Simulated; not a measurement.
# As2Li2Ti2Ag6Sn2, a composed functional: a self-consistent calculation at fixed positions

Program: an electronic-structure code (development build), plane waves with its own PAW datasets. The cell is a stack of two films. It was generated, and needn't be a real material.

## Input

Lengths are in Å, energies in eV and positions fractional. Keys for the starting density, mixing and convergence are left out.

```yaml
crystal:
  lattice:
    - [6.402838, 0.08508, 0.016183]
    - [0.059337, 4.360301, -0.0877]
    - [0.025136, -0.195316, 10.09027]
  atoms:
    - { symbol: As, position: [0.239068, 0.755112, 0.093364] }
    - { symbol: As, position: [0.681912, 0.251069, 0.287551] }
    - { symbol: Li, position: [0.808347, 0.758332, 0.09576] }
    - { symbol: Li, position: [0.097255, 0.255117, 0.284679] }
    - { symbol: Ti, position: [0.462028, 0.745461, 0.288963] }
    - { symbol: Ti, position: [0.461111, 0.254485, 0.102146] }
    - { symbol: Ag, position: [0.843175, 0.040367, 0.800068] }
    - { symbol: Ag, position: [0.349754, 0.037601, 0.797829] }
    - { symbol: Ag, position: [0.350728, 0.546261, 0.619466] }
    - { symbol: Ag, position: [0.849633, 0.542482, 0.618431] }
    - { symbol: Ag, position: [0.093746, 0.547211, 0.892582] }
    - { symbol: Ag, position: [0.595628, 0.041322, 0.524297] }
    - { symbol: Sn, position: [0.093173, 0.050743, 0.517689] }
    - { symbol: Sn, position: [0.59215, 0.548868, 0.894313] }
kpoints:
  mp_grid: { grid: [3, 4, 2], shift: [0.5, 0.0, 0.5] }
magnetization:
  spin_polarized: false
scf:
  occupations: { method: fermi_dirac, width: 0.0211 }
  lower_state_search: "off"
hamiltonian:
  pseudopotentials: { kind: paw }
  xc: { exchange: r2scan, correlation: pbesol }
basis:
  ecutwfc: 500
```

## Result

- Free energy: -72938.3814 eV per cell, -5209.8844 eV per atom (its zero depends on the PAW datasets)
- Energy extrapolated to zero smearing: -72938.3769 eV per cell
- Valence electrons: 202
- k-points at the start of the run: 12
- Spin: not polarised

Electrons near each atom are the smooth valence density's integral over a sphere (radii in Å: As 1.40, Li 1.40, Ti 1.40, Ag 1.40, Sn 1.40). The spheres may overlap, only waves up to 11 Å⁻¹ are summed, and the values aren't ionic charges.

| Atom | Electrons |
|---|---|
| As 1 | 14.41 |
| As 2 | 14.36 |
| Li 3 | 2.66 |
| Li 4 | 2.66 |
| Ti 5 | 10.84 |
| Ti 6 | 11.03 |
| Ag 7 | 18.07 |
| Ag 8 | 18.10 |
| Ag 9 | 18.08 |
| Ag 10 | 18.07 |
| Ag 11 | 18.14 |
| Ag 12 | 18.10 |
| Sn 13 | 12.20 |
| Sn 14 | 12.36 |

Long-wave Fourier components of the smooth valence density, as its integral over the cell times exp(-iG·r), in electrons:

| h k l | d, Å | Re | Im |
|---|---|---|---|
| 0 0 1 | 10.084 | -5.58 | 39.3 |
| 1 0 0 | 6.401 | -22.7 | -4.70 |
| 1 0 1 | 5.418 | 5.31 | 0.77 |
| 1 0 -1 | 5.390 | 2.54 | -36.4 |
| 0 0 2 | 5.042 | -4.95 | -6.26 |
| 0 1 0 | 4.357 | 0.20 | 1.39 |
| 0 1 -1 | 4.058 | -7.45 | 13.5 |
| 1 0 2 | 3.972 | -4.54 | -1.61 |
| 1 0 -2 | 3.950 | 17.1 | -16.0 |
| 0 1 1 | 3.943 | -17.2 | 6.88 |
| 1 1 0 | 3.648 | 12.6 | 11.3 |
| 1 -1 0 | 3.557 | -27.5 | -0.63 |
| 1 1 -1 | 3.463 | 7.25 | 26.1 |
| 1 1 1 | 3.398 | 2.29 | -9.06 |

This state isn't known to be the ground state.
